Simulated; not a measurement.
# In2B2S8Li4, a composed functional: a self-consistent calculation at fixed positions

Program: an electronic-structure code (development build), plane waves with its own PAW datasets. The cell is a known structure type with other elements put in, at an estimated volume. It was generated, and needn't be a real material.

## Input

Lengths are in Å, energies in eV and positions fractional. Keys for the starting density, mixing and convergence are left out.

```yaml
crystal:
  lattice:
    - [6.140689, 0.0, 0.0]
    - [0.0, 6.449058, 0.0]
    - [-0.094547, 0.0, 7.738297]
  atoms:
    - { symbol: In, position: [0.8108, 0.3221, 0.0222] }
    - { symbol: In, position: [0.3108, 0.6779, 0.5222] }
    - { symbol: B, position: [0.3098, 0.1776, 0.7667] }
    - { symbol: B, position: [0.8098, 0.8224, 0.2667] }
    - { symbol: S, position: [0.1709, 0.3152, 0.0132] }
    - { symbol: S, position: [0.6709, 0.6848, 0.5132] }
    - { symbol: S, position: [0.6824, 0.1812, 0.7831] }
    - { symbol: S, position: [0.1824, 0.8188, 0.2831] }
    - { symbol: S, position: [0.6945, 0.648, 0.0291] }
    - { symbol: S, position: [0.1945, 0.352, 0.5291] }
    - { symbol: S, position: [0.6965, 0.1572, 0.2561] }
    - { symbol: S, position: [0.1965, 0.8428, 0.7561] }
    - { symbol: Li, position: [0.307, 0.173, 0.287] }
    - { symbol: Li, position: [0.807, 0.827, 0.787] }
    - { symbol: Li, position: [0.314, 0.672, 0.995] }
    - { symbol: Li, position: [0.814, 0.328, 0.495] }
kpoints:
  mp_grid: { grid: [3, 3, 3], shift: [0.5, 0.5, 0.5] }
magnetization:
  spin_polarized: false
scf:
  occupations: { method: fermi_dirac, width: 0.0378 }
  lower_state_search: "off"
hamiltonian:
  pseudopotentials: { kind: paw }
  xc: { exchange: { b88: 0.4, rpw86: 0.6 }, correlation: lda }
basis:
  ecutwfc: 420
```

## Result

- Free energy: -19974.0830 eV per cell, -1248.3802 eV per atom (its zero depends on the PAW datasets)
- Energy extrapolated to zero smearing: -19974.0830 eV per cell
- Valence electrons: 92
- k-points at the start of the run: 10
- Spin: not polarised

Electrons near each atom are the smooth valence density's integral over a sphere (radii in Å: In 1.40, B 1.15, S 1.32, Li 1.40). The spheres may overlap, only waves up to 11 Å⁻¹ are summed, and the values aren't ionic charges.

| Atom | Electrons |
|---|---|
| In 1 | 12.27 |
| In 2 | 12.27 |
| B 3 | 2.21 |
| B 4 | 2.21 |
| S 5 | 5.50 |
| S 6 | 5.50 |
| S 7 | 5.50 |
| S 8 | 5.50 |
| S 9 | 5.53 |
| S 10 | 5.53 |
| S 11 | 5.53 |
| S 12 | 5.53 |
| Li 13 | 2.97 |
| Li 14 | 2.97 |
| Li 15 | 2.97 |
| Li 16 | 2.97 |

Long-wave Fourier components of the smooth valence density, as its integral over the cell times exp(-iG·r), in electrons:

| h k l | d, Å | Re | Im |
|---|---|---|---|
| 0 1 0 | 6.449 | -7.92 | 0.00 |
| 0 1 1 | 4.954 | -1.93 | -16.0 |
| 0 1 -1 | 4.954 | 1.93 | -16.0 |
| 1 0 -1 | 4.839 | 2.89 | 18.1 |
| 1 0 1 | 4.782 | 9.91 | 15.1 |
| 1 1 0 | 4.447 | 13.5 | -5.92 |
| 1 -1 0 | 4.447 | -13.5 | 5.92 |
| 1 1 -1 | 3.870 | -1.23 | -6.65 |
| 1 -1 -1 | 3.870 | -1.23 | -6.65 |
| 0 0 2 | 3.869 | 14.7 | -2.46 |
| 1 1 1 | 3.841 | -3.24 | -5.73 |
| 1 -1 1 | 3.841 | -3.24 | -5.73 |
| 0 1 2 | 3.318 | -23.5 | 6.05 |
| 0 1 -2 | 3.318 | -23.5 | -6.05 |

This state isn't known to be the ground state.
